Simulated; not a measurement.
# RhLiO2, a composed functional: a self-consistent calculation at fixed positions

Program: an electronic-structure code (development build), plane waves with its own PAW datasets. The cell is strained, with displaced atoms. It was generated, and needn't be a real material.

## Input

Lengths are in Å, energies in eV and positions fractional. Keys for the starting density, mixing and convergence are left out.

```yaml
crystal:
  lattice:
    - [3.075655, 0.057847, 0.067425]
    - [-1.48773, 2.540548, -0.030043]
    - [-1.414708, 0.834255, 4.554956]
  atoms:
    - { symbol: Rh, position: [0.029635, 0.990819, 0.981694], spin: 1.0 }
    - { symbol: Li, position: [0.506085, 0.565554, 0.48266], spin: 0.0 }
    - { symbol: O, position: [0.300391, 0.773104, 0.743986], spin: 0.0 }
    - { symbol: O, position: [0.68554, 0.223367, 0.220603], spin: 0.0 }
kpoints:
  mp_grid: { grid: [4, 4, 2], shift: [0, 0, 0] }
magnetization:
  spin_polarized: true
scf:
  occupations: { method: cold, width: 0.0122 }
hamiltonian:
  pseudopotentials: { kind: paw }
  xc: { preset: r2scan0, exx: 0.227 }
basis:
  ecutwfc: 500
```

## Result

The hybrid ran on the mesh above. Its free energy and density were then corrected to a 7×7×4 mesh, by adding the change that an r2SCAN run showed between the two meshes.

- Free energy: -7755.8540 eV per cell, -1938.9635 eV per atom (its zero depends on the PAW datasets)
- Valence electrons: 32
- k-points at the start of the run: 20
- Spin: collinear, with every site's spin moment under 0.01 μB

Electrons near each atom are the smooth valence density's integral over a sphere (radii in Å: Rh 1.40, Li 1.40, O 0.95). The spheres may overlap, only waves up to 11 Å⁻¹ are summed, and the values aren't ionic charges.

| Atom | Electrons |
|---|---|
| Rh 1 | 16.71 |
| Li 2 | 3.64 |
| O 3 | 5.77 |
| O 4 | 5.78 |

Long-wave Fourier components of the smooth valence density, as the integral over the cell of the density times exp(-iG·r), in electrons:

| h k l | d, Å | Re | Im |
|---|---|---|---|
| 0 0 1 | 4.584 | 11.9 | 1.39 |
| 1 0 0 | 2.652 | 4.69 | -1.80 |
| 1 -1 -1 | 2.531 | 7.91 | -3.70 |
| 0 1 0 | 2.524 | 8.72 | 1.23 |
| 1 0 -1 | 2.465 | 2.71 | -2.40 |
| 1 -1 0 | 2.457 | 2.52 | -1.75 |
| 0 1 1 | 2.407 | 2.73 | 0.06 |
| 0 0 2 | 2.292 | 2.57 | 0.64 |
| 1 0 1 | 2.157 | 15.0 | 0.53 |
| 0 1 -1 | 2.056 | 14.4 | -1.77 |
| 1 -1 -2 | 2.034 | 13.6 | -4.06 |
| 1 -1 1 | 1.923 | 3.45 | -1.72 |
| 1 0 -2 | 1.883 | 5.43 | -2.34 |
| 0 1 2 | 1.879 | 2.84 | 1.64 |

This state isn't known to be the ground state.
